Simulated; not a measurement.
# CdBiS2Se, r2SCAN: a self-consistent calculation at fixed positions

Program: an electronic-structure code (development build), plane waves with its own PAW datasets. The cell is a crystal's, with a point defect. It was generated, and needn't be a real material.

## Input

Lengths are in Å, energies in eV and positions fractional. Keys for the starting density, mixing and convergence are left out.

```yaml
crystal:
  lattice:
    - [2.021344, 3.529627, -0.050002]
    - [-2.042443, 3.541808, -0.0483]
    - [-0.00318, -0.106035, 7.650167]
  atoms:
    - { symbol: Cd, position: [0.993921, 0.00324, 0.996018] }
    - { symbol: Bi, position: [0.993285, 0.014047, 0.503795] }
    - { symbol: S, position: [0.316935, 0.328581, 0.249345] }
    - { symbol: S, position: [0.677685, 0.672596, 0.755229] }
    - { symbol: Se, position: [0.344342, 0.291909, 0.688758] }
kpoints:
  mp_grid: { grid: [5, 5, 3], shift: [0.0, 0.5, 0.5] }
magnetization:
  spin_polarized: false
scf:
  occupations: { method: fermi_dirac, width: 0.0922 }
  lower_state_search: "off"
hamiltonian:
  pseudopotentials: { kind: paw }
  xc: r2scan
basis:
  ecutwfc: 500
```

## Result

- Free energy: -27966.5677 eV per cell, -5593.3135 eV per atom (its zero depends on the PAW datasets)
- Energy extrapolated to zero smearing: -27966.5391 eV per cell
- Valence electrons: 63
- k-points at the start of the run: 38
- Spin: not polarised

Electrons near each atom are the smooth valence density's integral over a sphere (radii in Å: Cd 1.40, Bi 1.40, S 1.32, Se 1.40). The spheres may overlap, only waves up to 11 Å⁻¹ are summed, and the values aren't ionic charges.

| Atom | Electrons |
|---|---|
| Cd 1 | 18.49 |
| Bi 2 | 12.80 |
| S 3 | 5.14 |
| S 4 | 5.52 |
| Se 5 | 15.44 |

Long-wave Fourier components of the smooth valence density, as its integral over the cell times exp(-iG·r), in electrons:

| h k l | d, Å | Re | Im |
|---|---|---|---|
| 0 0 1 | 7.648 | -0.09 | 14.5 |
| 0 0 2 | 3.824 | 8.88 | -8.12 |
| 1 1 0 | 3.535 | 12.1 | 8.88 |
| 0 1 0 | 3.532 | 17.7 | -12.7 |
| 1 0 0 | 3.514 | 14.4 | -9.03 |
| 1 1 -1 | 3.243 | 11.6 | 3.54 |
| 0 1 -1 | 3.223 | 1.69 | 6.83 |
| 1 0 -1 | 3.211 | 4.52 | 9.20 |
| 0 1 1 | 3.191 | 11.7 | 2.54 |
| 1 0 1 | 3.175 | 11.4 | -1.52 |
| 1 1 1 | 3.175 | 5.00 | -8.85 |
| 1 1 -2 | 2.632 | 20.7 | -10.1 |
| 0 1 -2 | 2.612 | 29.3 | 3.87 |
| 1 0 -2 | 2.607 | 30.2 | 2.46 |

This state isn't known to be the ground state.
